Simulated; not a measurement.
# B2, PBE: a self-consistent calculation at fixed positions

Program: an electronic-structure code (development build), plane waves with its own PAW datasets. The cell is a crystal's, with a point defect. It was generated, and needn't be a real material.

## Input

Lengths are in Å, energies in eV and positions fractional. Keys for the starting density, mixing and convergence are left out.

```yaml
crystal:
  lattice:
    - [1.54296, 2.695762, 0.01326]
    - [-1.611609, 2.735397, 0.043949]
    - [-0.034994, 0.037662, 3.550982]
  atoms:
    - { symbol: B, position: [0.334756, 0.283174, 0.517295] }
    - { symbol: B, position: [0.668478, 0.709516, 0.516005] }
kpoints:
  mp_grid: { grid: [7, 6, 5], shift: [0.0, 0.0, 0.5] }
magnetization:
  spin_polarized: false
scf:
  occupations: { method: fermi_dirac }
  lower_state_search: "off"
hamiltonian:
  pseudopotentials: { kind: paw }
  xc: pbe
basis:
  ecutwfc: 420
```

## Result

- Free energy: -308.9023 eV per cell, -154.4512 eV per atom (its zero depends on the PAW datasets)
- Energy extrapolated to zero smearing: -308.8843 eV per cell
- Valence electrons: 6
- k-points at the start of the run: 106
- Spin: not polarised

Electrons near each atom are the smooth valence density's integral over a sphere (radii in Å: B 1.15). The spheres may overlap, only waves up to 11 Å⁻¹ are summed, and the values aren't ionic charges.

| Atom | Electrons |
|---|---|
| B 1 | 2.80 |
| B 2 | 2.80 |

Long-wave Fourier components of the smooth valence density, as its integral over the cell times exp(-iG·r), in electrons:

| h k l | d, Å | Re | Im |
|---|---|---|---|
| 0 0 1 | 3.550 | -3.40 | 0.36 |
| 0 1 0 | 2.757 | -0.39 | -0.01 |
| 1 1 0 | 2.715 | -1.60 | -0.02 |
| 1 0 0 | 2.698 | -0.99 | 0.01 |
| 0 1 1 | 2.207 | 0.22 | -0.02 |
| 1 1 1 | 2.178 | 1.05 | -0.10 |
| 1 0 -1 | 2.154 | 0.62 | 0.06 |
| 0 1 -1 | 2.149 | 0.20 | 0.03 |
| 1 0 1 | 2.142 | 0.62 | -0.07 |
| 1 1 -1 | 2.135 | 1.00 | 0.12 |
| 0 0 2 | 1.775 | 0.94 | -0.20 |
| 1 2 0 | 1.587 | -0.04 | 0.00 |
| 1 -1 0 | 1.577 | -0.27 | 0.01 |
| 2 1 0 | 1.553 | 0.19 | 0.00 |

This state isn't known to be the ground state.
